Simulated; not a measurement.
# HgN2Dy2, revPBE: a self-consistent calculation at fixed positions

Program: an electronic-structure code (development build), plane waves with its own PAW datasets. The cell is a known structure type with other elements put in, at an estimated volume. It was generated, and needn't be a real material.

## Input

Lengths are in Å, energies in eV and positions fractional. Keys for the starting density, mixing and convergence are left out.

```yaml
crystal:
  lattice:
    - [0.0, 3.92583263, 0.0]
    - [3.92583263, 0.0, 0.0]
    - [1.96291632, 1.96291632, -6.5607174]
  atoms:
    - { symbol: Hg, position: [0.0, 0.0, 0.0] }
    - { symbol: "N", position: [0.25, 0.75, 0.5] }
    - { symbol: "N", position: [0.75, 0.25, 0.5] }
    - { symbol: Dy, position: [0.344, 0.344, 0.312] }
    - { symbol: Dy, position: [0.656, 0.656, 0.688] }
kpoints:
  mp_grid: { grid: [5, 5, 3], shift: [0.5, 0.5, 0.5] }
magnetization:
  spin_polarized: false
scf:
  occupations: { method: fermi_dirac }
  lower_state_search: "off"
hamiltonian:
  pseudopotentials: { kind: paw }
  xc: revpbe
basis:
  ecutwfc: 420
```

## Result

- Free energy: -35817.1672 eV per cell, -7163.4334 eV per atom (its zero depends on the PAW datasets)
- Energy extrapolated to zero smearing: -35816.5314 eV per cell
- Valence electrons: 70
- k-points at the start of the run: 24
- Spin: not polarised

Electrons near each atom are the smooth valence density's integral over a sphere (radii in Å: Hg 1.40, N 1.02, Dy 1.40). The spheres may overlap, only waves up to 11 Å⁻¹ are summed, and the values aren't ionic charges.

| Atom | Electrons |
|---|---|
| Hg 1 | 18.54 |
| N 2 | 4.71 |
| N 3 | 4.71 |
| Dy 4 | 18.03 |
| Dy 5 | 18.03 |

Long-wave Fourier components of the smooth valence density, as its integral over the cell times exp(-iG·r), in electrons:

| h k l | d, Å | Re | Im |
|---|---|---|---|
| 0 0 1 | 6.561 | -5.06 | 0.00 |
| 0 1 0 | 3.761 | -1.52 | 0.00 |
| 1 0 0 | 3.761 | -1.52 | 0.00 |
| 0 1 1 | 3.761 | -1.52 | 0.00 |
| 1 0 1 | 3.761 | -1.52 | 0.00 |
| 0 0 2 | 3.280 | 1.73 | 0.00 |
| 0 1 2 | 2.922 | 36.6 | 0.00 |
| 0 1 -1 | 2.922 | 36.6 | 0.00 |
| 1 0 2 | 2.922 | 36.6 | 0.00 |
| 1 0 -1 | 2.922 | 36.6 | 0.00 |
| 1 1 1 | 2.776 | 29.0 | 0.00 |
| 1 -1 0 | 2.776 | 29.0 | 0.00 |
| 1 1 0 | 2.557 | 8.11 | 0.00 |
| 1 1 2 | 2.557 | 8.11 | 0.00 |

This state isn't known to be the ground state.
